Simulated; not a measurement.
# Ge2PbO4Lu, r2SCAN: a self-consistent calculation at fixed positions

Program: an electronic-structure code (development build), plane waves with its own PAW datasets. The cell is a known structure type with other elements put in, at an estimated volume. It was generated, and needn't be a real material.

## Input

Lengths are in Å, energies in eV and positions fractional. Keys for the starting density, mixing and convergence are left out.

```yaml
crystal:
  lattice:
    - [3.499238, 0.0, 0.0]
    - [0.0, 3.499238, 0.0]
    - [0.0, 0.0, 8.626772]
  atoms:
    - { symbol: Ge, position: [0.5, 0.5, 0.7428] }
    - { symbol: Ge, position: [0.5, 0.5, 0.2572] }
    - { symbol: Pb, position: [0.0, 0.0, 0.5] }
    - { symbol: O, position: [0.5, 0.0, 0.86] }
    - { symbol: O, position: [0.0, 0.5, 0.86] }
    - { symbol: O, position: [0.5, 0.0, 0.14] }
    - { symbol: O, position: [0.0, 0.5, 0.14] }
    - { symbol: Lu, position: [0.0, 0.0, 0.0] }
kpoints:
  mp_grid: { grid: [5, 5, 2], shift: [0.0, 0.0, 0.5] }
magnetization:
  spin_polarized: false
scf:
  occupations: { method: fermi_dirac }
  lower_state_search: "off"
hamiltonian:
  pseudopotentials: { kind: paw }
  xc: r2scan
basis:
  ecutwfc: 500
```

## Result

- Free energy: -37546.9825 eV per cell, -4693.3728 eV per atom (its zero depends on the PAW datasets)
- Energy extrapolated to zero smearing: -37546.9415 eV per cell
- Valence electrons: 91
- k-points at the start of the run: 6
- Spin: not polarised

Electrons near each atom are the smooth valence density's integral over a sphere (radii in Å: Ge 1.40, Pb 1.40, O 0.95, Lu 1.40). The spheres may overlap, only waves up to 11 Å⁻¹ are summed, and the values aren't ionic charges.

| Atom | Electrons |
|---|---|
| Ge 1 | 13.24 |
| Ge 2 | 13.24 |
| Pb 3 | 11.96 |
| O 4 | 5.86 |
| O 5 | 5.86 |
| O 6 | 5.86 |
| O 7 | 5.86 |
| Lu 8 | 23.77 |

Long-wave Fourier components of the smooth valence density, as its integral over the cell times exp(-iG·r), in electrons:

| h k l | d, Å | Re | Im |
|---|---|---|---|
| 0 0 1 | 8.627 | 24.5 | 0.00 |
| 0 0 2 | 4.313 | 3.98 | 0.00 |
| 0 1 0 | 3.499 | 6.61 | 0.00 |
| 1 0 0 | 3.499 | 6.61 | 0.00 |
| 0 1 1 | 3.243 | 11.2 | 0.00 |
| 0 1 -1 | 3.243 | 11.2 | 0.00 |
| 1 0 1 | 3.243 | 11.2 | 0.00 |
| 1 0 -1 | 3.243 | 11.2 | 0.00 |
| 0 0 3 | 2.876 | -3.07 | 0.00 |
| 0 1 2 | 2.717 | 41.0 | 0.00 |
| 0 1 -2 | 2.717 | 41.0 | 0.00 |
| 1 0 2 | 2.717 | 41.0 | 0.00 |
| 1 0 -2 | 2.717 | 41.0 | 0.00 |
| 1 1 0 | 2.474 | 22.5 | 0.00 |

This state isn't known to be the ground state.
